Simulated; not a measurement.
# Cs2Br6Pb, r2SCAN: a self-consistent calculation at fixed positions

Program: an electronic-structure code (development build), plane waves with its own PAW datasets. The cell is a known structure type with other elements put in, then strained and with its atoms displaced. It was generated, and needn't be a real material.

## Input

Lengths are in Å, energies in eV and positions fractional. Keys for the starting density, mixing and convergence are left out.

```yaml
crystal:
  lattice:
    - [0.01169, 5.282198, 5.285929]
    - [5.40493, 0.062314, 5.235306]
    - [5.54668, 5.373324, -0.079436]
  atoms:
    - { symbol: Cs, position: [0.268795, 0.247074, 0.243619] }
    - { symbol: Cs, position: [0.725765, 0.766201, 0.740614] }
    - { symbol: Br, position: [0.736466, 0.234483, 0.256306] }
    - { symbol: Br, position: [0.261217, 0.732468, 0.246681] }
    - { symbol: Br, position: [0.232521, 0.757421, 0.767227] }
    - { symbol: Br, position: [0.76221, 0.251358, 0.761378] }
    - { symbol: Br, position: [0.261951, 0.23385, 0.75339] }
    - { symbol: Br, position: [0.765692, 0.776369, 0.205989] }
    - { symbol: Pb, position: [0.98076, 0.008098, 0.997317] }
kpoints:
  mp_grid: { grid: [3, 3, 3], shift: [0.0, 0.5, 0.5] }
magnetization:
  spin_polarized: false
scf:
  occupations: { method: fermi_dirac, width: 0.0494 }
  lower_state_search: "off"
hamiltonian:
  pseudopotentials: { kind: paw }
  xc: r2scan
basis:
  ecutwfc: 500
```

## Result

- Free energy: -40060.3279 eV per cell, -4451.1475 eV per atom (its zero depends on the PAW datasets)
- Energy extrapolated to zero smearing: -40060.3279 eV per cell
- Valence electrons: 74
- k-points at the start of the run: 14
- Spin: not polarised

Electrons near each atom are the smooth valence density's integral over a sphere (radii in Å: Cs 1.40, Br 1.40, Pb 1.40). The spheres may overlap, only waves up to 11 Å⁻¹ are summed, and the values aren't ionic charges.

| Atom | Electrons |
|---|---|
| Cs 1 | 6.69 |
| Cs 2 | 6.69 |
| Br 3 | 6.12 |
| Br 4 | 6.08 |
| Br 5 | 6.14 |
| Br 6 | 6.22 |
| Br 7 | 6.09 |
| Br 8 | 6.24 |
| Pb 9 | 12.19 |

Long-wave Fourier components of the smooth valence density, as its integral over the cell times exp(-iG·r), in electrons:

| h k l | d, Å | Re | Im |
|---|---|---|---|
| 0 0 1 | 6.301 | 14.2 | 0.36 |
| 1 1 1 | 6.178 | 15.0 | 0.91 |
| 1 0 0 | 6.161 | 10.0 | 1.20 |
| 0 1 0 | 6.086 | 14.0 | -0.63 |
| 0 1 1 | 5.467 | 9.44 | 1.35 |
| 1 1 0 | 5.299 | 9.58 | 3.38 |
| 1 0 1 | 5.295 | 9.43 | 2.44 |
| 1 1 2 | 3.859 | 9.56 | 3.52 |
| 1 0 -1 | 3.852 | 9.92 | 0.59 |
| 1 2 1 | 3.760 | 9.56 | -0.20 |
| 0 1 -1 | 3.755 | 9.82 | 0.00 |
| 1 -1 0 | 3.751 | 9.11 | 2.03 |
| 2 1 1 | 3.736 | 9.04 | 4.95 |
| 0 1 2 | 3.328 | 9.01 | 0.24 |

This state isn't known to be the ground state.
